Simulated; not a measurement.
# Te8AuAg2, r2SCAN: a self-consistent calculation at fixed positions

Program: an electronic-structure code (development build), plane waves with its own PAW datasets. The cell is a crystal's, with a point defect. It was generated, and needn't be a real material.

## Input

Lengths are in Å, energies in eV and positions fractional. Keys for the starting density, mixing and convergence are left out.

```yaml
crystal:
  lattice:
    - [-3.168587, 0.22232, 7.864667]
    - [-0.006219, 4.354073, 0.118023]
    - [-8.694893, 0.012411, 0.195579]
  atoms:
    - { symbol: Te, position: [0.96949, 0.037144, 0.740142] }
    - { symbol: Te, position: [0.418384, 0.010386, 0.80331] }
    - { symbol: Te, position: [0.999859, 0.996982, 0.264327] }
    - { symbol: Te, position: [0.488105, 0.97533, 0.203044] }
    - { symbol: Au, position: [0.515398, 0.999517, 0.501447] }
    - { symbol: Ag, position: [0.271318, 0.373714, 0.246038] }
    - { symbol: Ag, position: [0.755071, 0.577596, 0.784615] }
    - { symbol: Te, position: [0.236998, 0.497033, 0.967006] }
    - { symbol: Te, position: [0.260756, 0.471172, 0.523227] }
    - { symbol: Te, position: [0.782319, 0.615123, 0.020384] }
    - { symbol: Te, position: [0.734425, 0.574185, 0.453911] }
kpoints:
  mp_grid: { grid: [3, 4, 3], shift: [0.5, 0.0, 0.5] }
magnetization:
  spin_polarized: false
scf:
  occupations: { method: methfessel_paxton, width: 0.2235 }
  lower_state_search: "off"
hamiltonian:
  pseudopotentials: { kind: paw }
  xc: r2scan
basis:
  ecutwfc: 500
```

## Result

- Free energy: -84324.3394 eV per cell, -7665.8490 eV per atom (its zero depends on the PAW datasets)
- Energy extrapolated to zero smearing: -84324.3419 eV per cell
- Valence electrons: 185
- k-points at the start of the run: 19
- Spin: not polarised

Electrons near each atom are the smooth valence density's integral over a sphere (radii in Å: Te 1.40, Au 1.40, Ag 1.40). The spheres may overlap, only waves up to 11 Å⁻¹ are summed, and the values aren't ionic charges.

| Atom | Electrons |
|---|---|
| Te 1 | 14.05 |
| Te 2 | 14.30 |
| Te 3 | 14.03 |
| Te 4 | 14.26 |
| Au 5 | 18.17 |
| Ag 6 | 18.50 |
| Ag 7 | 18.49 |
| Te 8 | 14.18 |
| Te 9 | 14.16 |
| Te 10 | 14.41 |
| Te 11 | 14.15 |

Long-wave Fourier components of the smooth valence density, as its integral over the cell times exp(-iG·r), in electrons:

| h k l | d, Å | Re | Im |
|---|---|---|---|
| 0 0 1 | 7.991 | -6.19 | -1.35 |
| 1 0 0 | 7.783 | -15.8 | -3.84 |
| 1 0 1 | 7.165 | -7.53 | 3.88 |
| 1 0 -1 | 4.721 | 30.9 | -4.52 |
| 0 1 0 | 4.349 | -5.39 | 5.74 |
| 1 0 2 | 4.313 | -23.0 | 5.57 |
| 2 0 1 | 4.214 | -22.7 | 4.33 |
| 0 0 2 | 3.995 | -13.0 | 11.3 |
| 2 0 0 | 3.891 | -19.9 | 19.6 |
| 1 1 0 | 3.889 | -44.2 | -2.35 |
| 0 1 -1 | 3.850 | -1.37 | 8.34 |
| 0 1 1 | 3.791 | -19.6 | 3.38 |
| 1 1 1 | 3.775 | 17.8 | 1.61 |
| 1 -1 0 | 3.711 | 18.4 | -0.86 |

This state isn't known to be the ground state.
